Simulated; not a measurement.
# CuCrSe2, r2SCAN with spin-orbit coupling: a self-consistent calculation at fixed positions

Program: an electronic-structure code (development build), plane waves with its own PAW datasets. The cell is a known structure type with other elements put in, then strained and with its atoms displaced. It was generated, and needn't be a real material.

## Input

Lengths are in Å, energies in eV and positions fractional. Keys for the starting density, mixing and convergence are left out.

```yaml
crystal:
  lattice:
    - [1.85336, 3.170813, 0.014198]
    - [-1.855543, 3.172074, 0.012129]
    - [0.004424, -2.087137, 6.616696]
  atoms:
    - { symbol: Cu, position: [0.096682, 0.163839, 0.401197] }
    - { symbol: Cr, position: [0.012969, 0.01674, 0.998987] }
    - { symbol: Se, position: [0.342935, 0.236597, 0.835708] }
    - { symbol: Se, position: [0.66106, 0.758253, 0.22291] }
kpoints:
  mp_grid: { grid: [6, 6, 3], shift: [0.0, 0.0, 0.5] }
magnetization:
  noncollinear: true
  spin_orbit: true
scf:
  occupations: { method: fermi_dirac }
hamiltonian:
  pseudopotentials: { kind: paw_fr }
  xc: r2scan
basis:
  ecutwfc: 500
```

## Result

- Free energy: -20960.3923 eV per cell, -5240.0981 eV per atom (its zero depends on the PAW datasets)
- Energy extrapolated to zero smearing: -20960.2974 eV per cell
- Valence electrons: 65
- k-points at the start of the run: 56
- Spin: spinor wavefunctions, with every site's spin moment under 0.01 μB

Electrons near each atom are the smooth valence density's integral over a sphere (radii in Å: Cu 1.40, Cr 1.40, Se 1.40). The spheres may overlap, only waves up to 11 Å⁻¹ are summed, and the values aren't ionic charges.

| Atom | Electrons |
|---|---|
| Cu 1 | 18.47 |
| Cr 2 | 13.61 |
| Se 3 | 15.28 |
| Se 4 | 15.30 |

Long-wave Fourier components of the smooth valence density, as its integral over the cell times exp(-iG·r), in electrons:

| h k l | d, Å | Re | Im |
|---|---|---|---|
| 0 0 1 | 6.625 | 8.16 | -12.1 |
| 0 0 2 | 3.313 | -1.59 | 20.8 |
| 0 1 0 | 3.163 | 18.9 | -13.8 |
| 1 0 0 | 3.163 | 9.70 | -9.14 |
| 1 1 -1 | 3.128 | 22.1 | 10.2 |
| 0 1 -1 | 3.045 | -9.05 | 9.52 |
| 1 0 -1 | 3.042 | -16.6 | 9.28 |
| 1 1 0 | 3.029 | -10.9 | -16.4 |
| 1 0 1 | 2.697 | 6.67 | -3.27 |
| 0 1 1 | 2.696 | 15.1 | 1.32 |
| 1 1 -2 | 2.663 | 13.4 | 1.89 |
| 0 1 -2 | 2.490 | -12.8 | -16.1 |
| 1 1 1 | 2.489 | -13.2 | 12.3 |
| 1 0 -2 | 2.487 | 1.97 | -14.4 |

A later search on this cell and these settings reached a lower state, so the state above isn't the ground state.
